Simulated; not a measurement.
# CaO3Si, a composed functional: a self-consistent calculation at fixed positions

Program: an electronic-structure code (development build), plane waves with its own PAW datasets. The cell matches entry 1545170 of the Crystallography Open Database, at 1.013 times its volume per atom.

## Input

Lengths are in Å, energies in eV and positions fractional. Keys for the starting density, mixing and convergence are left out.

```yaml
crystal:
  lattice:
    - [3.579169, 0.0, 0.0]
    - [0.0, 3.579169, 0.0]
    - [0.0, 0.0, 3.579169]
  atoms:
    - { symbol: Ca, position: [0.5, 0.5, 0.5] }
    - { symbol: O, position: [0.5, 0.0, 0.0] }
    - { symbol: O, position: [0.0, 0.5, 0.0] }
    - { symbol: O, position: [0.0, 0.0, 0.5] }
    - { symbol: Si, position: [0.0, 0.0, 0.0] }
kpoints:
  mp_grid: { grid: [3, 3, 3], shift: [0, 0, 0] }
magnetization:
  spin_polarized: false
scf:
  occupations: { method: methfessel_paxton, width: 0.2743 }
hamiltonian:
  pseudopotentials: { kind: paw }
  xc: { preset: r2scan0, exx: 0.145 }
basis:
  ecutwfc: 500
```

## Result

The hybrid ran on the mesh above. Its free energy and density were then corrected to a 5×5×5 mesh, by adding the change that an r2SCAN run showed between the two meshes.

- Free energy: -4173.2939 eV per cell, -834.6588 eV per atom (its zero depends on the PAW datasets)
- Valence electrons: 32
- k-points at the start of the run: 4
- Spin: not polarised

Electrons near each atom are the smooth valence density's integral over a sphere (radii in Å: Ca 1.40, O 0.95, Si 1.40). The spheres may overlap, only waves up to 11 Å⁻¹ are summed, and the values aren't ionic charges.

| Atom | Electrons |
|---|---|
| Ca 1 | 8.56 |
| O 2 | 5.96 |
| O 3 | 5.96 |
| O 4 | 5.96 |
| Si 5 | 6.23 |

Long-wave Fourier components of the smooth valence density, as the integral over the cell of the density times exp(-iG·r), in electrons:

| h k l | d, Å | Re | Im |
|---|---|---|---|
| 0 0 1 | 3.579 | -0.08 | 0.00 |
| 0 1 0 | 3.579 | -0.08 | 0.00 |
| 1 0 0 | 3.579 | -0.08 | 0.00 |
| 0 1 1 | 2.531 | 1.17 | 0.00 |
| 0 1 -1 | 2.531 | 1.17 | 0.00 |
| 1 0 1 | 2.531 | 1.17 | 0.00 |
| 1 0 -1 | 2.531 | 1.17 | 0.00 |
| 1 1 0 | 2.531 | 1.17 | 0.00 |
| 1 -1 0 | 2.531 | 1.17 | 0.00 |
| 1 1 1 | 2.066 | -13.4 | 0.00 |
| 1 1 -1 | 2.066 | -13.4 | 0.00 |
| 1 -1 1 | 2.066 | -13.4 | 0.00 |
| 1 -1 -1 | 2.066 | -13.4 | 0.00 |
| 0 0 2 | 1.790 | 10.7 | 0.00 |

This state isn't known to be the ground state.
